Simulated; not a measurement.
# Cl4TmI2, r2SCAN: a self-consistent calculation at fixed positions

Program: an electronic-structure code (development build), plane waves with its own PAW datasets. The cell is a known structure type with other elements put in, at an estimated volume. It was generated, and needn't be a real material.

## Input

Lengths are in Å, energies in eV and positions fractional. Keys for the starting density, mixing and convergence are left out.

```yaml
crystal:
  lattice:
    - [0.0, 5.369319, 0.0]
    - [5.369319, 0.0, 0.0]
    - [2.684659, 2.684659, -8.517691]
  atoms:
    - { symbol: Cl, position: [0.1586, 0.1586, 0.6828] }
    - { symbol: Cl, position: [0.8414, 0.8414, 0.3172] }
    - { symbol: Tm, position: [0.0, 0.0, 0.0] }
    - { symbol: I, position: [0.3554, 0.3554, 0.2892] }
    - { symbol: I, position: [0.6446, 0.6446, 0.7108] }
    - { symbol: Cl, position: [0.0, 0.5, 0.0] }
    - { symbol: Cl, position: [0.5, 0.0, 0.0] }
kpoints:
  mp_grid: { grid: [4, 4, 2], shift: [0.0, 0.0, 0.0] }
magnetization:
  spin_polarized: false
scf:
  occupations: { method: methfessel_paxton, width: 0.0237 }
  lower_state_search: standard
hamiltonian:
  pseudopotentials: { kind: paw }
  xc: r2scan
basis:
  ecutwfc: 500
```

## Result

- Free energy: -32318.0796 eV per cell, -4616.8685 eV per atom (its zero depends on the PAW datasets)
- Energy extrapolated to zero smearing: -32318.0798 eV per cell
- Valence electrons: 85
- k-points at the start of the run: 14
- Spin: not polarised

Electrons near each atom are the smooth valence density's integral over a sphere (radii in Å: Cl 1.28, Tm 1.40, I 1.40). The spheres may overlap, only waves up to 11 Å⁻¹ are summed, and the values aren't ionic charges.

| Atom | Electrons |
|---|---|
| Cl 1 | 6.08 |
| Cl 2 | 6.08 |
| Tm 3 | 20.69 |
| I 4 | 14.83 |
| I 5 | 14.83 |
| Cl 6 | 6.21 |
| Cl 7 | 6.21 |

Long-wave Fourier components of the smooth valence density, as its integral over the cell times exp(-iG·r), in electrons:

| h k l | d, Å | Re | Im |
|---|---|---|---|
| 0 0 1 | 8.518 | 21.3 | 0.00 |
| 0 1 0 | 5.121 | 8.46 | 0.00 |
| 0 1 1 | 5.121 | 8.46 | 0.00 |
| 1 0 0 | 5.121 | 8.46 | 0.00 |
| 1 0 1 | 5.121 | 8.46 | 0.00 |
| 0 0 2 | 4.259 | -0.90 | 0.00 |
| 0 1 2 | 3.901 | 30.6 | 0.00 |
| 0 1 -1 | 3.901 | 30.6 | 0.00 |
| 1 0 2 | 3.901 | 30.6 | 0.00 |
| 1 0 -1 | 3.901 | 30.6 | 0.00 |
| 1 1 1 | 3.797 | 41.2 | 0.00 |
| 1 -1 0 | 3.797 | 41.2 | 0.00 |
| 1 1 2 | 3.468 | -0.30 | 0.00 |
| 1 1 0 | 3.468 | -0.30 | 0.00 |

This state isn't known to be the ground state.
